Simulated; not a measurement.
# Na6O5Tl, a composed functional: a self-consistent calculation at fixed positions

Program: an electronic-structure code (development build), plane waves with its own PAW datasets. The cell is a known structure type with other elements put in, at an estimated volume. It was generated, and needn't be a real material.

## Input

Lengths are in Å, energies in eV and positions fractional. Keys for the starting density, mixing and convergence are left out.

```yaml
crystal:
  lattice:
    - [0.0, 0.0, 5.497267]
    - [3.820328, -3.820328, 2.748634]
    - [3.820328, 3.820328, -2.748634]
  atoms:
    - { symbol: Na, position: [0.283, 0.0, 0.586] }
    - { symbol: Na, position: [0.283, 0.414, 0.0] }
    - { symbol: Na, position: [0.697, 0.0, 0.414] }
    - { symbol: Na, position: [0.697, 0.586, 0.0] }
    - { symbol: O, position: [0.0, 0.272, 0.272] }
    - { symbol: O, position: [0.272, 0.728, 0.272] }
    - { symbol: O, position: [0.0, 0.728, 0.728] }
    - { symbol: O, position: [0.728, 0.272, 0.728] }
    - { symbol: O, position: [0.45, 0.0, 0.0] }
    - { symbol: Na, position: [0.75, 0.5, 0.5] }
    - { symbol: Na, position: [0.25, 0.5, 0.5] }
    - { symbol: Tl, position: [0.06, 0.0, 0.0] }
kpoints:
  mp_grid: { grid: [4, 4, 4], shift: [0.0, 0.5, 0.5] }
magnetization:
  spin_polarized: false
scf:
  occupations: { method: fermi_dirac }
  lower_state_search: "off"
hamiltonian:
  pseudopotentials: { kind: paw }
  xc:
    exchange: { pbe: { weight: 1.0, kappa: 0.726, mu: 0.2023 } }
    correlation: pbesol
total_charge: 1
basis:
  ecutwfc: 420
```

## Result

- Free energy: -23183.2979 eV per cell, -1931.9415 eV per atom (its zero depends on the PAW datasets)
- Energy extrapolated to zero smearing: -23183.1571 eV per cell
- Valence electrons: 96
- k-points at the start of the run: 11
- Spin: not polarised

Electrons near each atom are the smooth valence density's integral over a sphere (radii in Å: Na 1.40, O 0.95, Tl 1.40). The spheres may overlap, only waves up to 11 Å⁻¹ are summed, and the values aren't ionic charges.

| Atom | Electrons |
|---|---|
| Na 1 | 8.48 |
| Na 2 | 8.48 |
| Na 3 | 8.48 |
| Na 4 | 8.48 |
| O 5 | 5.56 |
| O 6 | 5.56 |
| O 7 | 5.56 |
| O 8 | 5.56 |
| O 9 | 5.55 |
| Na 10 | 8.61 |
| Na 11 | 8.61 |
| Tl 12 | 11.56 |

Long-wave Fourier components of the smooth valence density, as its integral over the cell times exp(-iG·r), in electrons:

| h k l | d, Å | Re | Im |
|---|---|---|---|
| 0 0 1 | 5.403 | -0.76 | 0.00 |
| 0 1 0 | 5.403 | -0.76 | 0.00 |
| 1 0 0 | 4.462 | 4.73 | -5.60 |
| 1 0 -1 | 4.462 | 4.73 | -5.60 |
| 1 1 0 | 4.462 | 4.73 | -5.60 |
| 1 1 -1 | 4.462 | 4.73 | -5.60 |
| 0 1 -1 | 3.820 | 3.54 | 0.00 |
| 0 1 1 | 3.820 | 3.54 | 0.00 |
| 1 0 1 | 2.902 | -1.93 | -3.41 |
| 1 0 -2 | 2.902 | -1.93 | -3.41 |
| 1 1 1 | 2.902 | -1.93 | -3.41 |
| 1 1 -2 | 2.902 | -1.93 | -3.41 |
| 1 2 -1 | 2.902 | -1.93 | -3.41 |
| 1 -1 0 | 2.902 | -1.93 | -3.41 |

This state isn't known to be the ground state.
